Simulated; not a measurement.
# NCu2Se4, PBE with spin-orbit coupling: a self-consistent calculation at fixed positions

Program: an electronic-structure code (development build), plane waves with its own PAW datasets. The cell is a known structure type with other elements put in, then strained and with its atoms displaced. It was generated, and needn't be a real material.

## Input

Lengths are in Å, energies in eV and positions fractional. Keys for the starting density, mixing and convergence are left out.

```yaml
crystal:
  lattice:
    - [-0.11101, 5.553402, -0.004635]
    - [5.596057, -0.11101, -0.163849]
    - [2.894036, 2.725482, -5.283192]
  atoms:
    - { symbol: "N", position: [0.992626, 0.001121, 0.002369] }
    - { symbol: Cu, position: [0.993111, 0.489695, 0.002434], spin: 1, spin_axis: [0.43771, 0.41222, -0.79906] }
    - { symbol: Cu, position: [0.504095, 0.001666, 0.996648], spin: 1, spin_axis: [0.43771, 0.41222, -0.79906] }
    - { symbol: Se, position: [0.358743, 0.3744, 0.754974] }
    - { symbol: Se, position: [0.657005, 0.119474, 0.235187] }
    - { symbol: Se, position: [0.885972, 0.865993, 0.791285] }
    - { symbol: Se, position: [0.143498, 0.655487, 0.228368] }
kpoints:
  mp_grid: { grid: [4, 4, 4], shift: [0.5, 0.0, 0.5] }
magnetization:
  noncollinear: true
  spin_orbit: true
scf:
  occupations: { method: fermi_dirac }
hamiltonian:
  pseudopotentials: { kind: paw_fr }
  xc: pbe
basis:
  ecutwfc: 420
```

## Result

- Free energy: -35507.6003 eV per cell, -5072.5143 eV per atom (its zero depends on the PAW datasets)
- Energy extrapolated to zero smearing: -35507.4772 eV per cell
- Valence electrons: 107
- k-points at the start of the run: 64
- Spin: spinor wavefunctions, with every site's spin moment under 0.01 μB

Electrons near each atom are the smooth valence density's integral over a sphere (radii in Å: N 1.02, Cu 1.40, Se 1.40). The spheres may overlap, only waves up to 11 Å⁻¹ are summed, and the values aren't ionic charges.

| Atom | Electrons |
|---|---|
| N 1 | 4.50 |
| Cu 2 | 19.04 |
| Cu 3 | 18.90 |
| Se 4 | 14.87 |
| Se 5 | 15.05 |
| Se 6 | 15.04 |
| Se 7 | 15.00 |

Long-wave Fourier components of the smooth valence density, as its integral over the cell times exp(-iG·r), in electrons:

| h k l | d, Å | Re | Im |
|---|---|---|---|
| 0 0 1 | 5.192 | 45.7 | -0.27 |
| 0 1 1 | 5.044 | 7.97 | -0.98 |
| 1 0 1 | 4.902 | 9.61 | 2.66 |
| 1 0 0 | 4.888 | 6.74 | 0.38 |
| 0 1 0 | 4.803 | 5.96 | 1.15 |
| 1 -1 0 | 4.018 | -28.3 | 2.45 |
| 1 1 1 | 3.861 | -27.8 | -1.80 |
| 1 -1 -1 | 3.240 | -27.9 | -43.6 |
| 1 1 2 | 3.164 | -31.6 | -44.4 |
| 1 -1 1 | 3.119 | -23.5 | 43.7 |
| 1 1 0 | 3.037 | -21.7 | 41.9 |
| 0 1 2 | 3.022 | -0.02 | 2.35 |
| 1 0 2 | 2.942 | -1.38 | 4.40 |
| 1 0 -1 | 2.933 | 3.09 | 2.62 |

This state isn't known to be the ground state.
